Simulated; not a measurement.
# Na4KP2, PBEsol: a self-consistent calculation at fixed positions

Program: an electronic-structure code (development build), plane waves with its own PAW datasets. The cell is a known structure type with other elements put in, at an estimated volume, with no exact symmetry. It was generated, and needn't be a real material.

## Input

Lengths are in Å, energies in eV and positions fractional. Keys for the starting density, mixing and convergence are left out.

```yaml
crystal:
  lattice:
    - [5.01202372, -0.14758031, -0.09454953]
    - [-2.63382076, 4.61054314, 0.05544547]
    - [-0.07493923, -3.00851794, 8.85259452]
  atoms:
    - { symbol: Na, position: [0.18636, 0.410307, 0.62651] }
    - { symbol: Na, position: [0.805348, 0.605477, 0.388374] }
    - { symbol: K, position: [0.975765, 0.967084, 0.001509] }
    - { symbol: P, position: [0.113064, 0.184136, 0.275246] }
    - { symbol: P, position: [0.914738, 0.803049, 0.725256] }
    - { symbol: Na, position: [0.36735, 0.774039, 0.199714] }
    - { symbol: Na, position: [0.592753, 0.191805, 0.797447] }
kpoints:
  mp_grid: { grid: [4, 4, 2], shift: [0.5, 0.0, 0.5] }
magnetization:
  spin_polarized: false
scf:
  occupations: { method: fermi_dirac }
  lower_state_search: "off"
hamiltonian:
  pseudopotentials: { kind: paw }
  xc: pbesol
basis:
  ecutwfc: 420
```

## Result

- Free energy: -8898.9725 eV per cell, -1271.2818 eV per atom (its zero depends on the PAW datasets)
- Energy extrapolated to zero smearing: -8898.9269 eV per cell
- Valence electrons: 55
- k-points at the start of the run: 16
- Spin: not polarised

Electrons near each atom are the smooth valence density's integral over a sphere (radii in Å: Na 1.40, K 1.40, P 1.39). The spheres may overlap, only waves up to 11 Å⁻¹ are summed, and the values aren't ionic charges.

| Atom | Electrons |
|---|---|
| Na 1 | 8.24 |
| Na 2 | 8.24 |
| K 3 | 8.16 |
| P 4 | 4.29 |
| P 5 | 4.31 |
| Na 6 | 8.26 |
| Na 7 | 8.27 |

Long-wave Fourier components of the smooth valence density, as its integral over the cell times exp(-iG·r), in electrons:

| h k l | d, Å | Re | Im |
|---|---|---|---|
| 0 0 1 | 8.853 | -0.69 | 0.55 |
| 0 1 -1 | 4.465 | 2.81 | 0.39 |
| 1 -1 0 | 4.453 | 3.41 | -1.06 |
| 0 0 2 | 4.427 | -11.4 | -0.43 |
| 0 1 0 | 4.291 | 0.31 | 2.43 |
| 1 -1 1 | 4.211 | 0.92 | -0.98 |
| 1 0 0 | 4.203 | 5.67 | -0.76 |
| 1 0 -1 | 4.108 | 1.44 | 0.45 |
| 1 -1 -1 | 3.780 | -1.98 | 0.94 |
| 0 1 -2 | 3.739 | -1.11 | 0.51 |
| 1 0 1 | 3.547 | -4.39 | -0.58 |
| 0 1 1 | 3.451 | 28.6 | 1.20 |
| 1 0 -2 | 3.382 | 28.1 | 4.37 |
| 1 -1 2 | 3.373 | 28.8 | 0.41 |

This state isn't known to be the ground state.
